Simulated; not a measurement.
# Ni2SbPMn2, a composed functional: a self-consistent calculation at fixed positions

Program: an electronic-structure code (development build), plane waves with its own PAW datasets. The cell is a crystal's, with a point defect. It was generated, and needn't be a real material.

## Input

Lengths are in Å, energies in eV and positions fractional. Keys for the starting density, mixing and convergence are left out.

```yaml
crystal:
  lattice:
    - [-2.880828, -0.024348, 2.837701]
    - [2.894168, 0.000862, 2.851041]
    - [0.02521, 5.68385, -0.023486]
  atoms:
    - { symbol: Ni, position: [0.989374, 0.503348, 0.241539] }
    - { symbol: Ni, position: [0.504521, 0.000535, 0.752543] }
    - { symbol: Sb, position: [0.01659, 0.013865, 0.005502] }
    - { symbol: P, position: [0.48094, 0.507428, 0.498871] }
    - { symbol: Mn, position: [0.021662, 0.99172, 0.481123] }
    - { symbol: Mn, position: [0.499238, 0.516726, 0.991603] }
kpoints:
  mp_grid: { grid: [5, 5, 3], shift: [0.5, 0.5, 0.0] }
magnetization:
  spin_polarized: false
scf:
  occupations: { method: fermi_dirac }
  lower_state_search: "off"
hamiltonian:
  pseudopotentials: { kind: paw }
  xc: { exchange: { pbe: 0.76, rpw86: 0.24 }, correlation: lyp }
total_charge: 2
basis:
  ecutwfc: 420
```

## Result

- Free energy: -26781.7582 eV per cell, -4463.6264 eV per atom (its zero depends on the PAW datasets)
- Energy extrapolated to zero smearing: -26781.4808 eV per cell
- Valence electrons: 84
- k-points at the start of the run: 38
- Spin: not polarised

Electrons near each atom are the smooth valence density's integral over a sphere (radii in Å: Ni 1.38, Sb 1.40, P 1.39, Mn 1.40). The spheres may overlap, only waves up to 11 Å⁻¹ are summed, and the values aren't ionic charges.

| Atom | Electrons |
|---|---|
| Ni 1 | 17.86 |
| Ni 2 | 17.76 |
| Sb 3 | 13.19 |
| P 4 | 4.17 |
| Mn 5 | 14.11 |
| Mn 6 | 14.21 |

Long-wave Fourier components of the smooth valence density, as its integral over the cell times exp(-iG·r), in electrons:

| h k l | d, Å | Re | Im |
|---|---|---|---|
| 0 0 1 | 5.684 | 10.1 | -1.32 |
| 0 1 0 | 4.062 | 8.09 | 1.35 |
| 1 0 0 | 4.043 | 7.89 | -1.72 |
| 1 0 -1 | 3.313 | -9.93 | 31.3 |
| 0 1 1 | 3.305 | -10.3 | 25.8 |
| 0 1 -1 | 3.304 | -11.0 | -26.5 |
| 1 0 1 | 3.276 | -9.26 | -29.6 |
| 1 -1 0 | 2.887 | 3.44 | -1.52 |
| 1 1 0 | 2.844 | 3.27 | -3.55 |
| 0 0 2 | 2.842 | 3.20 | 1.89 |
| 1 -1 -1 | 2.583 | 7.57 | 3.36 |
| 1 -1 1 | 2.565 | 4.22 | 1.46 |
| 1 1 -1 | 2.552 | 6.62 | -0.79 |
| 1 1 1 | 2.535 | 4.53 | -2.60 |

This state isn't known to be the ground state.
